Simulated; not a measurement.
# ThB6, PBE: a self-consistent calculation at fixed positions

Program: an electronic-structure code (development build), plane waves with its own PAW datasets. The cell matches entry 1009032 of the Crystallography Open Database, at 0.996 times its volume per atom.

## Input

Lengths are in Å, energies in eV and positions fractional. Keys for the starting density, mixing and convergence are left out.

```yaml
crystal:
  lattice:
    - [4.107473, 0.0, 0.0]
    - [0.0, 4.107473, 0.0]
    - [0.0, 0.0, 4.107473]
  atoms:
    - { symbol: Th, position: [0.5, 0.5, 0.5] }
    - { symbol: B, position: [0.293, 0.0, 0.0] }
    - { symbol: B, position: [0.0, 0.293, 0.0] }
    - { symbol: B, position: [0.707, 0.0, 0.0] }
    - { symbol: B, position: [0.0, 0.707, 0.0] }
    - { symbol: B, position: [0.0, 0.0, 0.293] }
    - { symbol: B, position: [0.0, 0.0, 0.707] }
kpoints:
  mp_grid: { grid: [5, 5, 5], shift: [0.0, 0.0, 0.0] }
magnetization:
  spin_polarized: false
scf:
  occupations: { method: fermi_dirac }
  lower_state_search: "off"
hamiltonian:
  pseudopotentials: { kind: paw }
  xc: pbe
basis:
  ecutwfc: 420
```

## Result

- Free energy: -14172.2568 eV per cell, -2024.6081 eV per atom (its zero depends on the PAW datasets)
- Energy extrapolated to zero smearing: -14172.2240 eV per cell
- Valence electrons: 30
- k-points at the start of the run: 10
- Spin: not polarised

Electrons near each atom are the smooth valence density's integral over a sphere (radii in Å: Th 1.40, B 1.15). The spheres may overlap, only waves up to 11 Å⁻¹ are summed, and the values aren't ionic charges.

| Atom | Electrons |
|---|---|
| Th 1 | 8.54 |
| B 2 | 3.76 |
| B 3 | 3.76 |
| B 4 | 3.76 |
| B 5 | 3.76 |
| B 6 | 3.76 |
| B 7 | 3.76 |

Long-wave Fourier components of the smooth valence density, as its integral over the cell times exp(-iG·r), in electrons:

| h k l | d, Å | Re | Im |
|---|---|---|---|
| 0 0 1 | 4.107 | 0.74 | 0.00 |
| 0 1 0 | 4.107 | 0.74 | 0.00 |
| 1 0 0 | 4.107 | 0.74 | 0.00 |
| 0 1 1 | 2.904 | 4.81 | 0.00 |
| 0 1 -1 | 2.904 | 4.81 | 0.00 |
| 1 0 1 | 2.904 | 4.81 | 0.00 |
| 1 0 -1 | 2.904 | 4.81 | 0.00 |
| 1 1 0 | 2.904 | 4.81 | 0.00 |
| 1 -1 0 | 2.904 | 4.81 | 0.00 |
| 1 1 1 | 2.372 | -3.60 | 0.00 |
| 1 1 -1 | 2.372 | -3.60 | 0.00 |
| 1 -1 1 | 2.372 | -3.60 | 0.00 |
| 1 -1 -1 | 2.372 | -3.60 | 0.00 |
| 0 0 2 | 2.054 | 2.65 | 0.00 |

This state isn't known to be the ground state.
